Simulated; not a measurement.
# Tl3Zr2S6, PBE: a self-consistent calculation at fixed positions

Program: an electronic-structure code (development build), plane waves with its own PAW datasets. The cell is a crystal's, with a point defect. It was generated, and needn't be a real material.

## Input

Lengths are in Å, energies in eV and positions fractional. Keys for the starting density, mixing and convergence are left out.

```yaml
crystal:
  lattice:
    - [8.237548, -0.033857, 0.082971]
    - [-0.016104, 3.828548, 0.007337]
    - [-1.284507, 0.025572, 10.590242]
  atoms:
    - { symbol: Tl, position: [0.939398, 0.7307, 0.341889] }
    - { symbol: Tl, position: [0.748553, 0.253889, 0.99848] }
    - { symbol: Tl, position: [0.243085, 0.746188, 0.00202] }
    - { symbol: Zr, position: [0.418347, 0.231224, 0.335885] }
    - { symbol: Zr, position: [0.585545, 0.71787, 0.67252] }
    - { symbol: S, position: [0.133372, 0.225494, 0.200915] }
    - { symbol: S, position: [0.878719, 0.73567, 0.816829] }
    - { symbol: S, position: [0.461873, 0.242266, 0.776725] }
    - { symbol: S, position: [0.541967, 0.728151, 0.210207] }
    - { symbol: S, position: [0.700192, 0.26296, 0.52542] }
    - { symbol: S, position: [0.31814, 0.713814, 0.478164] }
kpoints:
  mp_grid: { grid: [3, 5, 2], shift: [0.0, 0.0, 0.5] }
magnetization:
  spin_polarized: false
scf:
  occupations: { method: gaussian, width: 0.0105 }
  lower_state_search: "off"
hamiltonian:
  pseudopotentials: { kind: paw }
  xc: pbe
total_charge: 1
basis:
  ecutwfc: 420
```

## Result

- Free energy: -48126.9403 eV per cell, -4375.1764 eV per atom (its zero depends on the PAW datasets)
- Energy extrapolated to zero smearing: -48126.9398 eV per cell
- Valence electrons: 98
- k-points at the start of the run: 15
- Spin: not polarised

Electrons near each atom are the smooth valence density's integral over a sphere (radii in Å: Tl 1.40, Zr 1.40, S 1.32). The spheres may overlap, only waves up to 11 Å⁻¹ are summed, and the values aren't ionic charges.

| Atom | Electrons |
|---|---|
| Tl 1 | 11.08 |
| Tl 2 | 11.10 |
| Tl 3 | 11.10 |
| Zr 4 | 9.78 |
| Zr 5 | 9.83 |
| S 6 | 5.16 |
| S 7 | 5.00 |
| S 8 | 5.32 |
| S 9 | 5.23 |
| S 10 | 5.18 |
| S 11 | 5.24 |

Long-wave Fourier components of the smooth valence density, as its integral over the cell times exp(-iG·r), in electrons:

| h k l | d, Å | Re | Im |
|---|---|---|---|
| 0 0 1 | 10.603 | 1.97 | -9.91 |
| 1 0 0 | 8.187 | -13.9 | 4.59 |
| 1 0 -1 | 6.857 | 18.8 | 6.83 |
| 1 0 1 | 6.160 | -3.81 | -10.3 |
| 0 0 2 | 5.301 | 0.39 | 9.59 |
| 1 0 -2 | 4.692 | 1.82 | -9.95 |
| 1 0 2 | 4.242 | 6.61 | 7.28 |
| 2 0 0 | 4.094 | -2.86 | 5.38 |
| 2 0 -1 | 3.969 | -24.5 | 0.03 |
| 0 1 0 | 3.828 | -3.32 | 8.26 |
| 2 0 1 | 3.685 | -10.6 | -9.23 |
| 0 1 1 | 3.605 | -2.12 | -4.58 |
| 0 1 -1 | 3.596 | 4.88 | -2.14 |
| 0 0 3 | 3.534 | 22.0 | -1.75 |

This state isn't known to be the ground state.
